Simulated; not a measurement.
# Au3In3La3, r2SCAN: a self-consistent calculation at fixed positions

Program: an electronic-structure code (development build), plane waves with its own PAW datasets. The cell is strained, with displaced atoms. It was generated, and needn't be a real material.

## Input

Lengths are in Å, energies in eV and positions fractional. Keys for the starting density, mixing and convergence are left out.

```yaml
crystal:
  lattice:
    - [7.971356, 0.159306, -0.096405]
    - [-3.847715, 6.63123, 0.169954]
    - [-0.053836, 0.078508, 4.458489]
  atoms:
    - { symbol: Au, position: [0.993143, 0.997198, 0.504938] }
    - { symbol: In, position: [0.250784, 0.004345, 0.005521] }
    - { symbol: In, position: [0.755396, 0.755544, 0.003649] }
    - { symbol: In, position: [0.002588, 0.244619, 0.995166] }
    - { symbol: Au, position: [0.337167, 0.67017, 0.001971] }
    - { symbol: Au, position: [0.653049, 0.319296, 0.990234] }
    - { symbol: La, position: [0.592122, 0.005752, 0.499724] }
    - { symbol: La, position: [0.416199, 0.424619, 0.495168] }
    - { symbol: La, position: [0.012666, 0.584098, 0.493537] }
kpoints:
  mp_grid: { grid: [3, 3, 4], shift: [0.0, 0.0, 0.5] }
magnetization:
  spin_polarized: false
scf:
  occupations: { method: fermi_dirac }
  lower_state_search: "off"
hamiltonian:
  pseudopotentials: { kind: paw }
  xc: r2scan
basis:
  ecutwfc: 500
```

## Result

- Free energy: -75127.6347 eV per cell, -8347.5150 eV per atom (its zero depends on the PAW datasets)
- Energy extrapolated to zero smearing: -75127.5608 eV per cell
- Valence electrons: 129
- k-points at the start of the run: 18
- Spin: not polarised

Electrons near each atom are the smooth valence density's integral over a sphere (radii in Å: Au 1.40, In 1.40, La 1.40). The spheres may overlap, only waves up to 11 Å⁻¹ are summed, and the values aren't ionic charges.

| Atom | Electrons |
|---|---|
| Au 1 | 17.88 |
| In 2 | 11.46 |
| In 3 | 11.46 |
| In 4 | 11.48 |
| Au 5 | 17.91 |
| Au 6 | 17.89 |
| La 7 | 8.15 |
| La 8 | 8.14 |
| La 9 | 8.13 |

Long-wave Fourier components of the smooth valence density, as its integral over the cell times exp(-iG·r), in electrons:

| h k l | d, Å | Re | Im |
|---|---|---|---|
| 1 0 0 | 6.975 | 4.06 | -0.34 |
| 1 -1 0 | 6.727 | 5.71 | 1.65 |
| 0 1 0 | 6.704 | 7.39 | -0.42 |
| 0 0 1 | 4.455 | 25.2 | 0.46 |
| 2 -1 0 | 3.982 | 26.7 | 9.67 |
| 1 1 0 | 3.968 | 26.9 | -3.67 |
| 1 -2 0 | 3.831 | 26.8 | -8.70 |
| 1 -1 -1 | 3.784 | -14.2 | -0.97 |
| 0 1 1 | 3.775 | -11.3 | -0.79 |
| 1 0 -1 | 3.760 | -14.9 | -1.28 |
| 1 0 1 | 3.749 | -17.0 | -0.79 |
| 0 1 -1 | 3.650 | -14.0 | -1.11 |
| 1 -1 1 | 3.648 | -13.7 | -1.08 |
| 2 0 0 | 3.487 | 3.28 | -0.16 |

This state isn't known to be the ground state.
